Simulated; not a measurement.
# Ir2Cl2F2, HSE06: a self-consistent calculation at fixed positions

Program: an electronic-structure code (development build), plane waves with its own PAW datasets. The cell is a known structure type with other elements put in, at an estimated volume. It was generated, and needn't be a real material.

## Input

Lengths are in Å, energies in eV and positions fractional. Keys for the starting density, mixing and convergence are left out.

```yaml
crystal:
  lattice:
    - [3.663203, 0.0, 0.0]
    - [0.0, 3.663203, 0.0]
    - [0.0, 0.0, 6.413898]
  atoms:
    - { symbol: Ir, position: [0.25, 0.25, 0.1962] }
    - { symbol: Ir, position: [0.75, 0.75, 0.8038] }
    - { symbol: Cl, position: [0.25, 0.25, 0.6432] }
    - { symbol: Cl, position: [0.75, 0.75, 0.3568] }
    - { symbol: F, position: [0.75, 0.25, 0.0] }
    - { symbol: F, position: [0.25, 0.75, 0.0] }
kpoints:
  mp_grid: { grid: [3, 3, 2], shift: [0, 0, 0] }
magnetization:
  spin_polarized: false
scf:
  occupations: { method: gaussian, width: 0.0422 }
hamiltonian:
  pseudopotentials: { kind: paw }
  xc: hse06
basis:
  ecutwfc: 420
```

## Result

The hybrid ran on the mesh above. Its free energy and density were then corrected to a 5×5×3 mesh, by adding the change that a PBE run showed between the two meshes.

- Free energy: -27639.1896 eV per cell, -4606.5316 eV per atom (its zero depends on the PAW datasets)
- Valence electrons: 62
- k-points at the start of the run: 6
- Spin: not polarised

Electrons near each atom are the smooth valence density's integral over a sphere (radii in Å: Ir 1.40, Cl 1.28, F 0.96). The spheres may overlap, only waves up to 11 Å⁻¹ are summed, and the values aren't ionic charges.

| Atom | Electrons |
|---|---|
| Ir 1 | 15.52 |
| Ir 2 | 15.52 |
| Cl 3 | 6.17 |
| Cl 4 | 6.17 |
| F 5 | 6.74 |
| F 6 | 6.74 |

Long-wave Fourier components of the smooth valence density, as its integral over the cell times exp(-iG·r), in electrons:

| h k l | d, Å | Re | Im |
|---|---|---|---|
| 0 0 1 | 6.414 | 15.6 | 0.00 |
| 0 0 2 | 3.207 | -7.19 | 0.00 |
| 0 1 1 | 3.181 | -13.8 | 0.00 |
| 0 1 -1 | 3.181 | 13.8 | 0.00 |
| 1 0 1 | 3.181 | -13.8 | 0.00 |
| 1 0 -1 | 3.181 | 13.8 | 0.00 |
| 1 1 0 | 2.590 | -12.4 | 0.00 |
| 1 -1 0 | 2.590 | 12.4 | 0.00 |
| 0 1 2 | 2.413 | -14.3 | 0.00 |
| 0 1 -2 | 2.413 | 14.3 | 0.00 |
| 1 0 2 | 2.413 | -14.3 | 0.00 |
| 1 0 -2 | 2.413 | 14.3 | 0.00 |
| 1 1 1 | 2.402 | 7.15 | 0.00 |
| 1 1 -1 | 2.402 | 7.15 | 0.00 |

This state isn't known to be the ground state.
